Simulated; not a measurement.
# CHo, PBE: a self-consistent calculation at fixed positions

Program: an electronic-structure code (development build), plane waves with its own PAW datasets. The cell is a known structure type with other elements put in, then strained and with its atoms displaced. It was generated, and needn't be a real material.

## Input

Lengths are in Å, energies in eV and positions fractional. Keys for the starting density, mixing and convergence are left out.

```yaml
crystal:
  lattice:
    - [0.002005, 2.58249, 2.582765]
    - [2.588692, 0.001219, 2.583551]
    - [2.591212, 2.585796, -0.001301]
  atoms:
    - { symbol: C, position: [0.986612, 0.973229, 0.022579] }
    - { symbol: Ho, position: [0.478249, 0.519825, 0.521505] }
kpoints:
  mp_grid: { grid: [6, 6, 6], shift: [0.0, 0.0, 0.0] }
magnetization:
  spin_polarized: false
scf:
  occupations: { method: fermi_dirac }
  lower_state_search: "off"
hamiltonian:
  pseudopotentials: { kind: paw }
  xc: pbe
basis:
  ecutwfc: 420
```

## Result

- Free energy: -11567.4077 eV per cell, -5783.7038 eV per atom (its zero depends on the PAW datasets)
- Energy extrapolated to zero smearing: -11567.1167 eV per cell
- Valence electrons: 25
- k-points at the start of the run: 112
- Spin: not polarised

Electrons near each atom are the smooth valence density's integral over a sphere (radii in Å: C 1.06, Ho 1.40). The spheres may overlap, only waves up to 11 Å⁻¹ are summed, and the values aren't ionic charges.

| Atom | Electrons |
|---|---|
| C 1 | 3.48 |
| Ho 2 | 18.94 |

Long-wave Fourier components of the smooth valence density, as its integral over the cell times exp(-iG·r), in electrons:

| h k l | d, Å | Re | Im |
|---|---|---|---|
| 0 0 1 | 2.988 | -11.0 | 1.48 |
| 1 1 1 | 2.986 | -11.0 | 1.93 |
| 0 1 0 | 2.984 | -11.0 | 2.10 |
| 1 0 0 | 2.983 | -11.0 | -1.64 |
| 0 1 1 | 2.589 | 13.7 | -3.03 |
| 1 1 0 | 2.584 | 14.0 | 0.65 |
| 1 0 1 | 2.583 | 14.0 | -0.10 |
| 1 1 2 | 1.830 | 8.89 | -2.15 |
| 1 0 -1 | 1.829 | 8.84 | 2.42 |
| 1 2 1 | 1.829 | 8.87 | -1.79 |
| 0 1 -1 | 1.828 | 9.11 | 0.35 |
| 1 -1 0 | 1.827 | 8.86 | 2.07 |
| 2 1 1 | 1.826 | 9.12 | 0.28 |
| 0 1 2 | 1.562 | -5.51 | 2.44 |

This state isn't known to be the ground state.
